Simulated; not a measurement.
# Au4Gd4S8, PBE: a self-consistent calculation at fixed positions

Program: an electronic-structure code (development build), plane waves with its own PAW datasets. The cell is a known structure type with other elements put in, then strained and with its atoms displaced. It was generated, and needn't be a real material.

## Input

Lengths are in Å, energies in eV and positions fractional. Keys for the starting density, mixing and convergence are left out.

```yaml
crystal:
  lattice:
    - [6.456695, -0.001833, 0.003209]
    - [-0.00201, 7.072124, 0.000656]
    - [-0.971664, 0.000898, 6.700974]
  atoms:
    - { symbol: Au, position: [0.408558, 0.144779, 0.434909] }
    - { symbol: Au, position: [0.588716, 0.655618, 0.065347] }
    - { symbol: Au, position: [0.596291, 0.844605, 0.556739] }
    - { symbol: Au, position: [0.398081, 0.347757, 0.932608] }
    - { symbol: Gd, position: [0.799206, 0.053522, 0.187411] }
    - { symbol: Gd, position: [0.200484, 0.561071, 0.313389] }
    - { symbol: Gd, position: [0.200992, 0.951048, 0.808669] }
    - { symbol: Gd, position: [0.808326, 0.453217, 0.679909] }
    - { symbol: S, position: [0.411432, 0.613695, 0.724359] }
    - { symbol: S, position: [0.583021, 0.107396, 0.788531] }
    - { symbol: S, position: [0.602517, 0.384672, 0.284354] }
    - { symbol: S, position: [0.410475, 0.872111, 0.217524] }
    - { symbol: S, position: [0.077591, 0.229448, 0.507198] }
    - { symbol: S, position: [0.924999, 0.731061, 0.994434] }
    - { symbol: S, position: [0.919244, 0.772439, 0.48971] }
    - { symbol: S, position: [0.072594, 0.269706, 0.996513] }
kpoints:
  mp_grid: { grid: [3, 3, 3], shift: [0.5, 0.5, 0.5] }
magnetization:
  spin_polarized: false
scf:
  occupations: { method: fermi_dirac }
  lower_state_search: "off"
hamiltonian:
  pseudopotentials: { kind: paw }
  xc: pbe
basis:
  ecutwfc: 420
```

## Result

- Free energy: -97129.9800 eV per cell, -6070.6237 eV per atom (its zero depends on the PAW datasets)
- Energy extrapolated to zero smearing: -97128.3386 eV per cell
- Valence electrons: 196
- k-points at the start of the run: 14
- Spin: not polarised

Electrons near each atom are the smooth valence density's integral over a sphere (radii in Å: Au 1.40, Gd 1.40, S 1.32). The spheres may overlap, only waves up to 11 Å⁻¹ are summed, and the values aren't ionic charges.

| Atom | Electrons |
|---|---|
| Au 1 | 18.18 |
| Au 2 | 18.28 |
| Au 3 | 18.28 |
| Au 4 | 18.24 |
| Gd 5 | 15.86 |
| Gd 6 | 15.85 |
| Gd 7 | 15.88 |
| Gd 8 | 15.86 |
| S 9 | 5.63 |
| S 10 | 5.59 |
| S 11 | 5.56 |
| S 12 | 5.72 |
| S 13 | 5.50 |
| S 14 | 5.49 |
| S 15 | 5.58 |
| S 16 | 5.54 |

Long-wave Fourier components of the smooth valence density, as its integral over the cell times exp(-iG·r), in electrons:

| h k l | d, Å | Re | Im |
|---|---|---|---|
| 0 1 0 | 7.072 | 0.88 | 2.23 |
| 0 0 1 | 6.702 | -1.20 | -0.55 |
| 1 0 0 | 6.390 | -35.0 | -0.68 |
| 1 0 -1 | 4.995 | -2.32 | -3.09 |
| 0 1 1 | 4.865 | -9.97 | -1.59 |
| 0 1 -1 | 4.864 | -13.5 | -0.33 |
| 1 -1 0 | 4.743 | 11.4 | 1.61 |
| 1 1 0 | 4.740 | -14.1 | -1.34 |
| 1 0 1 | 4.326 | 1.59 | -0.37 |
| 1 -1 -1 | 4.081 | -1.95 | -0.08 |
| 1 1 -1 | 4.079 | -1.92 | 3.58 |
| 1 -1 1 | 3.691 | 54.9 | 3.85 |
| 1 1 1 | 3.690 | 53.8 | -0.96 |
| 0 2 0 | 3.536 | 8.31 | -2.40 |

This state isn't known to be the ground state.
